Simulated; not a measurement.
# PSi, a composed functional: a self-consistent calculation at fixed positions

Program: an electronic-structure code (development build), plane waves with its own PAW datasets. The cell is a known structure type with other elements put in, at an estimated volume. It was generated, and needn't be a real material.

## Input

Lengths are in Å, energies in eV and positions fractional. Keys for the starting density, mixing and convergence are left out.

```yaml
crystal:
  lattice:
    - [0.0, 2.535843, 2.535843]
    - [2.535843, 0.0, 2.535843]
    - [2.535843, 2.535843, 0.0]
  atoms:
    - { symbol: P, position: [0.25, 0.25, 0.25] }
    - { symbol: Si, position: [0.0, 0.0, 0.0] }
kpoints:
  mp_grid: { grid: [4, 4, 4], shift: [0, 0, 0] }
magnetization:
  spin_polarized: false
scf:
  occupations: { method: fermi_dirac, width: 0.0101 }
hamiltonian:
  pseudopotentials: { kind: paw }
  xc:
    exchange: pbe
    correlation: pbe
    exx: { coeff: 0.283, omega: 0.164 }
basis:
  ecutwfc: 420
```

## Result

The hybrid ran on the mesh above. Its free energy and density were then corrected to a 6×6×6 mesh, by adding the change that a PBE run showed between the two meshes.

- Free energy: -1391.9225 eV per cell, -695.9612 eV per atom (its zero depends on the PAW datasets)
- Valence electrons: 9
- k-points at the start of the run: 8
- Spin: not polarised

Electrons near each atom are the smooth valence density's integral over a sphere (radii in Å: P 1.39, Si 1.40). The spheres may overlap, only waves up to 11 Å⁻¹ are summed, and the values aren't ionic charges.

| Atom | Electrons |
|---|---|
| P 1 | 5.14 |
| Si 2 | 3.98 |

Long-wave Fourier components of the smooth valence density, as the integral over the cell of the density times exp(-iG·r), in electrons:

| h k l | d, Å | Re | Im |
|---|---|---|---|
| 0 1 0 | 2.928 | 0.98 | -1.69 |
| 1 0 0 | 2.928 | 0.98 | -1.69 |
| 1 1 1 | 2.928 | 0.98 | 1.69 |
| 0 0 1 | 2.928 | 0.98 | -1.69 |
| 0 1 1 | 2.536 | -0.57 | 0.00 |
| 1 0 1 | 2.536 | -0.57 | 0.00 |
| 1 1 0 | 2.536 | -0.57 | 0.00 |
| 1 2 1 | 1.793 | -0.04 | 0.00 |
| 1 -1 0 | 1.793 | -0.04 | 0.00 |
| 2 1 1 | 1.793 | -0.04 | 0.00 |
| 0 1 -1 | 1.793 | -0.04 | 0.00 |
| 1 0 -1 | 1.793 | -0.04 | 0.00 |
| 1 1 2 | 1.793 | -0.04 | 0.00 |
| 0 2 1 | 1.529 | -0.26 | -0.25 |

A later search on this cell and these settings reached a state 4.4 meV per atom lower, so the state above isn't the ground state.
